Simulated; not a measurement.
# Be5Au, PBE: a self-consistent calculation at fixed positions

Program: an electronic-structure code (development build), plane waves with its own PAW datasets. The cell is a slab in vacuum. It was generated, and needn't be a real material.

## Input

Lengths are in Å, energies in eV and positions fractional. Keys for the starting density, mixing and convergence are left out.

```yaml
crystal:
  lattice:
    - [4.425925, 0.0, 0.0]
    - [2.118403, -3.825289, 0.0]
    - [0.0, 0.0, 16.044559]
  atoms:
    - { symbol: Be, position: [0.699314, 0.678617, 0.045999] }
    - { symbol: Be, position: [0.1962, 0.670164, 0.040454] }
    - { symbol: Be, position: [0.67909, 0.193511, 0.04062] }
    - { symbol: Be, position: [0.836342, 0.863345, 0.15255] }
    - { symbol: Au, position: [0.19615, 0.188617, 0.121311] }
    - { symbol: Be, position: [0.498777, 0.545298, 0.174903] }
kpoints:
  mp_grid: { grid: [5, 5, 1], shift: [0.5, 0.0, 0.0] }
magnetization:
  spin_polarized: false
scf:
  occupations: { method: fermi_dirac }
  lower_state_search: "off"
hamiltonian:
  pseudopotentials: { kind: paw }
  xc: pbe
basis:
  ecutwfc: 420
```

## Result

- Free energy: -13610.0411 eV per cell, -2268.3402 eV per atom (its zero depends on the PAW datasets)
- Energy extrapolated to zero smearing: -13609.9939 eV per cell
- Valence electrons: 29
- k-points at the start of the run: 13
- Spin: not polarised

Electrons near each atom are the smooth valence density's integral over a sphere (radii in Å: Be 1.31, Au 1.40). The spheres may overlap, only waves up to 11 Å⁻¹ are summed, and the values aren't ionic charges.

| Atom | Electrons |
|---|---|
| Be 1 | 2.07 |
| Be 2 | 1.97 |
| Be 3 | 1.98 |
| Be 4 | 1.84 |
| Au 5 | 17.93 |
| Be 6 | 1.51 |

Long-wave Fourier components of the smooth valence density, as its integral over the cell times exp(-iG·r), in electrons:

| h k l | d, Å | Re | Im |
|---|---|---|---|
| 0 0 1 | 16.045 | 21.0 | -17.6 |
| 0 0 2 | 8.022 | 3.66 | -23.1 |
| 0 0 3 | 5.348 | -10.3 | -15.4 |
| 0 0 4 | 4.011 | -14.0 | -2.61 |
| 1 0 0 | 3.872 | 3.87 | -11.6 |
| 0 1 0 | 3.825 | 4.48 | -11.2 |
| 1 1 0 | 3.790 | -9.30 | -7.88 |
| 1 0 1 | 3.764 | -5.38 | -10.9 |
| 1 0 -1 | 3.764 | 10.9 | -5.40 |
| 0 1 1 | 3.721 | -4.68 | -11.2 |
| 0 1 -1 | 3.721 | 11.0 | -4.70 |
| 1 1 1 | 3.688 | -12.2 | 1.01 |
| 1 1 -1 | 3.688 | -0.99 | -12.0 |
| 1 0 2 | 3.487 | -11.2 | -4.02 |

This state isn't known to be the ground state.
